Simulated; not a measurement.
# C4Re, a composed functional: a self-consistent calculation at fixed positions

Program: an electronic-structure code (development build), plane waves with its own PAW datasets. The cell is a known structure type with other elements put in, then strained and with its atoms displaced. It was generated, and needn't be a real material.

## Input

Lengths are in Å, energies in eV and positions fractional. Keys for the starting density, mixing and convergence are left out.

```yaml
crystal:
  lattice:
    - [3.048724, 0.000424, -0.009127]
    - [-1.523995, 2.636837, 0.015204]
    - [-0.015721, 0.021164, 5.255921]
  atoms:
    - { symbol: C, position: [0.360715, 0.703683, 0.407378] }
    - { symbol: C, position: [0.712598, 0.314603, 0.625958] }
    - { symbol: C, position: [0.323792, 0.692338, 0.746385] }
    - { symbol: C, position: [0.709787, 0.473826, 0.241068] }
    - { symbol: Re, position: [0.962348, 0.007451, 0.044571] }
kpoints:
  mp_grid: { grid: [7, 7, 4], shift: [0.5, 0.5, 0.5] }
magnetization:
  spin_polarized: false
scf:
  occupations: { method: gaussian, width: 0.2709 }
  lower_state_search: "off"
hamiltonian:
  pseudopotentials: { kind: paw }
  xc:
    exchange: { pbe: { weight: 1.0, kappa: 1.118, mu: 0.2605 } }
    correlation: lyp
basis:
  ecutwfc: 420
```

## Result

- Free energy: -11923.9875 eV per cell, -2384.7975 eV per atom (its zero depends on the PAW datasets)
- Energy extrapolated to zero smearing: -11923.9419 eV per cell
- Valence electrons: 31
- k-points at the start of the run: 98
- Spin: not polarised

Electrons near each atom are the smooth valence density's integral over a sphere (radii in Å: C 1.06, Re 1.40). The spheres may overlap, only waves up to 11 Å⁻¹ are summed, and the values aren't ionic charges.

| Atom | Electrons |
|---|---|
| C 1 | 3.69 |
| C 2 | 3.66 |
| C 3 | 3.88 |
| C 4 | 4.36 |
| Re 5 | 14.36 |

Long-wave Fourier components of the smooth valence density, as its integral over the cell times exp(-iG·r), in electrons:

| h k l | d, Å | Re | Im |
|---|---|---|---|
| 0 0 1 | 5.256 | 6.70 | -2.85 |
| 1 0 0 | 2.640 | 3.81 | 2.31 |
| 1 -1 0 | 2.639 | 3.11 | 1.81 |
| 0 1 0 | 2.637 | 3.07 | 1.31 |
| 0 0 2 | 2.628 | 2.73 | -4.25 |
| 1 -1 -1 | 2.367 | 8.37 | 4.38 |
| 0 1 1 | 2.365 | 6.66 | -1.31 |
| 1 0 -1 | 2.360 | 5.06 | 3.19 |
| 1 0 1 | 2.358 | 8.57 | -0.24 |
| 1 -1 1 | 2.350 | 6.27 | -2.23 |
| 0 1 -1 | 2.349 | 6.48 | 0.33 |
| 1 -1 -2 | 1.871 | 4.60 | 3.43 |
| 0 1 2 | 1.869 | 2.78 | -2.36 |
| 1 0 -2 | 1.863 | 1.31 | 2.74 |

This state isn't known to be the ground state.
